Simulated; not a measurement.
# Tl4Cl8, r2SCAN: a self-consistent calculation at fixed positions

Program: an electronic-structure code (development build), plane waves with its own PAW datasets. The cell is a known structure type with other elements put in, at an estimated volume. It was generated, and needn't be a real material.

## Input

Lengths are in Å, energies in eV and positions fractional. Keys for the starting density, mixing and convergence are left out.

```yaml
crystal:
  lattice:
    - [4.351822, 0.0, 0.0]
    - [0.0, 12.813976, 0.0]
    - [0.0, 0.0, 5.99998]
  atoms:
    - { symbol: Tl, position: [0.05, 0.126, 0.25] }
    - { symbol: Tl, position: [0.95, 0.874, 0.75] }
    - { symbol: Tl, position: [0.55, 0.374, 0.75] }
    - { symbol: Tl, position: [0.45, 0.626, 0.25] }
    - { symbol: Cl, position: [0.406, 0.255, 0.25] }
    - { symbol: Cl, position: [0.594, 0.745, 0.75] }
    - { symbol: Cl, position: [0.906, 0.245, 0.75] }
    - { symbol: Cl, position: [0.094, 0.755, 0.25] }
    - { symbol: Cl, position: [0.806, 0.496, 0.25] }
    - { symbol: Cl, position: [0.194, 0.504, 0.75] }
    - { symbol: Cl, position: [0.306, 0.004, 0.75] }
    - { symbol: Cl, position: [0.694, 0.996, 0.25] }
kpoints:
  mp_grid: { grid: [4, 2, 3], shift: [0.0, 0.5, 0.0] }
magnetization:
  spin_polarized: false
scf:
  occupations: { method: fermi_dirac }
  lower_state_search: "off"
hamiltonian:
  pseudopotentials: { kind: paw }
  xc: r2scan
basis:
  ecutwfc: 500
```

## Result

- Free energy: -54506.4094 eV per cell, -4542.2008 eV per atom (its zero depends on the PAW datasets)
- Energy extrapolated to zero smearing: -54506.2255 eV per cell
- Valence electrons: 108
- k-points at the start of the run: 6
- Spin: not polarised

Electrons near each atom are the smooth valence density's integral over a sphere (radii in Å: Tl 1.40, Cl 1.28). The spheres may overlap, only waves up to 11 Å⁻¹ are summed, and the values aren't ionic charges.

| Atom | Electrons |
|---|---|
| Tl 1 | 11.41 |
| Tl 2 | 11.41 |
| Tl 3 | 11.41 |
| Tl 4 | 11.41 |
| Cl 5 | 6.30 |
| Cl 6 | 6.30 |
| Cl 7 | 6.30 |
| Cl 8 | 6.30 |
| Cl 9 | 6.29 |
| Cl 10 | 6.29 |
| Cl 11 | 6.29 |
| Cl 12 | 6.29 |

Long-wave Fourier components of the smooth valence density, as the integral over the cell of the density times exp(-iG·r), in electrons:

| h k l | d, Å | Re | Im |
|---|---|---|---|
| 0 2 0 | 6.407 | -0.51 | 0.00 |
| 0 2 1 | 4.379 | -34.7 | 0.00 |
| 0 2 -1 | 4.379 | 34.7 | 0.00 |
| 1 1 0 | 4.121 | 17.5 | 0.00 |
| 1 -1 0 | 4.121 | 17.5 | 0.00 |
| 1 2 0 | 3.600 | -10.1 | 0.00 |
| 1 -2 0 | 3.600 | 10.1 | 0.00 |
| 1 0 1 | 3.523 | -3.36 | 0.00 |
| 1 0 -1 | 3.523 | 3.36 | 0.00 |
| 1 1 1 | 3.397 | -7.44 | 0.00 |
| 1 1 -1 | 3.397 | 7.44 | 0.00 |
| 1 -1 1 | 3.397 | 7.44 | 0.00 |
| 1 -1 -1 | 3.397 | -7.44 | 0.00 |
| 0 4 0 | 3.204 | 1.20 | 0.00 |

This state isn't known to be the ground state.
